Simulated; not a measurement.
# SiBSrPd2, r2SCAN with spin-orbit coupling: a self-consistent calculation at fixed positions

Program: an electronic-structure code (development build), plane waves with its own PAW datasets. The cell is a crystal's, with a point defect. It was generated, and needn't be a real material.

## Input

Lengths are in Å, energies in eV and positions fractional. Keys for the starting density, mixing and convergence are left out.

```yaml
crystal:
  lattice:
    - [0.047528, 4.202738, -0.008841]
    - [4.195813, 0.047528, 0.009511]
    - [2.110774, 2.135263, -4.694876]
  atoms:
    - { symbol: Si, position: [0.36508, 0.352979, 0.256767] }
    - { symbol: B, position: [0.59907, 0.643921, 0.73418] }
    - { symbol: Sr, position: [0.010608, 0.962594, 0.034401] }
    - { symbol: Pd, position: [0.758059, 0.268887, 0.485409], spin: 1, spin_axis: [0.37876, 0.38316, -0.84246] }
    - { symbol: Pd, position: [0.219888, 0.762269, 0.475312], spin: 1, spin_axis: [0.37876, 0.38316, -0.84246] }
kpoints:
  mp_grid: { grid: [5, 5, 4], shift: [0.5, 0.5, 0.0] }
magnetization:
  noncollinear: true
  spin_orbit: true
scf:
  occupations: { method: fermi_dirac }
hamiltonian:
  pseudopotentials: { kind: paw_fr }
  xc: r2scan
basis:
  ecutwfc: 500
```

## Result

- Free energy: -18304.2370 eV per cell, -3660.8474 eV per atom (its zero depends on the PAW datasets)
- Energy extrapolated to zero smearing: -18304.1958 eV per cell
- Valence electrons: 53
- k-points at the start of the run: 100
- Spin: spinor wavefunctions, with every site's spin moment under 0.01 μB

Electrons near each atom are the smooth valence density's integral over a sphere (radii in Å: Si 1.40, B 1.15, Sr 1.40, Pd 1.40). The spheres may overlap, only waves up to 11 Å⁻¹ are summed, and the values aren't ionic charges.

| Atom | Electrons |
|---|---|
| Si 1 | 3.87 |
| B 2 | 2.40 |
| Sr 3 | 8.19 |
| Pd 4 | 17.58 |
| Pd 5 | 17.61 |

Long-wave Fourier components of the smooth valence density, as its integral over the cell times exp(-iG·r), in electrons:

| h k l | d, Å | Re | Im |
|---|---|---|---|
| 0 0 1 | 4.695 | -23.1 | -5.46 |
| 1 0 1 | 3.842 | -0.59 | -2.80 |
| 0 1 0 | 3.837 | 3.00 | 1.43 |
| 1 0 0 | 3.829 | 6.51 | -0.49 |
| 0 1 1 | 3.824 | 4.64 | 0.05 |
| 1 1 1 | 3.003 | -15.9 | -2.02 |
| 1 -1 0 | 2.936 | -16.0 | -4.86 |
| 1 1 0 | 2.530 | 23.3 | -0.38 |
| 1 1 2 | 2.530 | 22.4 | 3.65 |
| 1 0 2 | 2.515 | 7.83 | -0.61 |
| 0 1 -1 | 2.514 | 4.24 | 1.82 |
| 1 0 -1 | 2.505 | 2.83 | 0.98 |
| 0 1 2 | 2.503 | 2.91 | -1.14 |
| 1 -1 1 | 2.496 | 21.4 | 4.18 |

This state isn't known to be the ground state.
